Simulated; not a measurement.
# K2Sc2S4, r2SCAN: a self-consistent calculation at fixed positions

Program: an electronic-structure code (development build), plane waves with its own PAW datasets. The cell is a slab in vacuum. It was generated, and needn't be a real material.

## Input

Lengths are in Å, energies in eV and positions fractional. Keys for the starting density, mixing and convergence are left out.

```yaml
crystal:
  lattice:
    - [3.688065, 0.0, 0.0]
    - [1.819402, -7.298863, 0.0]
    - [0.0, 0.0, 22.34069571]
  atoms:
    - { symbol: K, position: [0.932041, 0.048183, 0.38047159] }
    - { symbol: K, position: [0.457022, 0.114554, 0.50537664] }
    - { symbol: Sc, position: [0.774285, 0.547648, 0.44573797] }
    - { symbol: Sc, position: [0.286316, 0.632129, 0.58478453] }
    - { symbol: S, position: [0.443854, 0.336648, 0.41989056] }
    - { symbol: S, position: [0.857715, 0.422967, 0.54314548] }
    - { symbol: S, position: [0.216479, 0.785613, 0.48744645] }
    - { symbol: S, position: [0.671081, 0.855481, 0.61952841] }
kpoints:
  mp_grid: { grid: [5, 3, 1], shift: [0.0, 0.5, 0.0] }
magnetization:
  spin_polarized: false
scf:
  occupations: { method: fermi_dirac, width: 0.0224 }
  lower_state_search: "off"
hamiltonian:
  pseudopotentials: { kind: paw }
  xc: r2scan
efield:
  axis: 3
  dipole_correction: true
  amplitude: -0.019
basis:
  ecutwfc: 500
```

## Result

- Free energy: -11000.3880 eV per cell, -1375.0485 eV per atom (its zero depends on the PAW datasets)
- Energy extrapolated to zero smearing: -11000.3864 eV per cell
- Valence electrons: 64
- k-points at the start of the run: 8
- Spin: not polarised

Electrons near each atom are the smooth valence density's integral over a sphere (radii in Å: K 1.40, Sc 1.40, S 1.32). The spheres may overlap, only waves up to 11 Å⁻¹ are summed, and the values aren't ionic charges.

| Atom | Electrons |
|---|---|
| K 1 | 7.91 |
| K 2 | 8.00 |
| Sc 3 | 9.72 |
| Sc 4 | 9.54 |
| S 5 | 5.56 |
| S 6 | 5.51 |
| S 7 | 5.43 |
| S 8 | 5.24 |

Long-wave Fourier components of the smooth valence density, as its integral over the cell times exp(-iG·r), in electrons:

| h k l | d, Å | Re | Im |
|---|---|---|---|
| 0 0 1 | 22.341 | -56.1 | -1.42 |
| 0 0 2 | 11.170 | 36.2 | 2.36 |
| 0 0 3 | 7.447 | -13.7 | -2.61 |
| 0 1 0 | 7.299 | -5.32 | 4.79 |
| 0 1 1 | 6.938 | -1.94 | -6.29 |
| 0 1 -1 | 6.938 | 14.3 | -1.19 |
| 0 1 2 | 6.110 | 4.34 | 4.62 |
| 0 1 -2 | 6.110 | -19.6 | -2.31 |
| 0 0 4 | 5.585 | -2.78 | 2.26 |
| 0 1 3 | 5.213 | -2.73 | -0.33 |
| 0 1 -3 | 5.213 | 16.7 | 3.66 |
| 0 0 5 | 4.468 | 9.29 | -1.79 |
| 0 1 4 | 4.436 | 0.46 | -4.97 |
| 0 1 -4 | 4.436 | -5.76 | -2.31 |

This state isn't known to be the ground state.
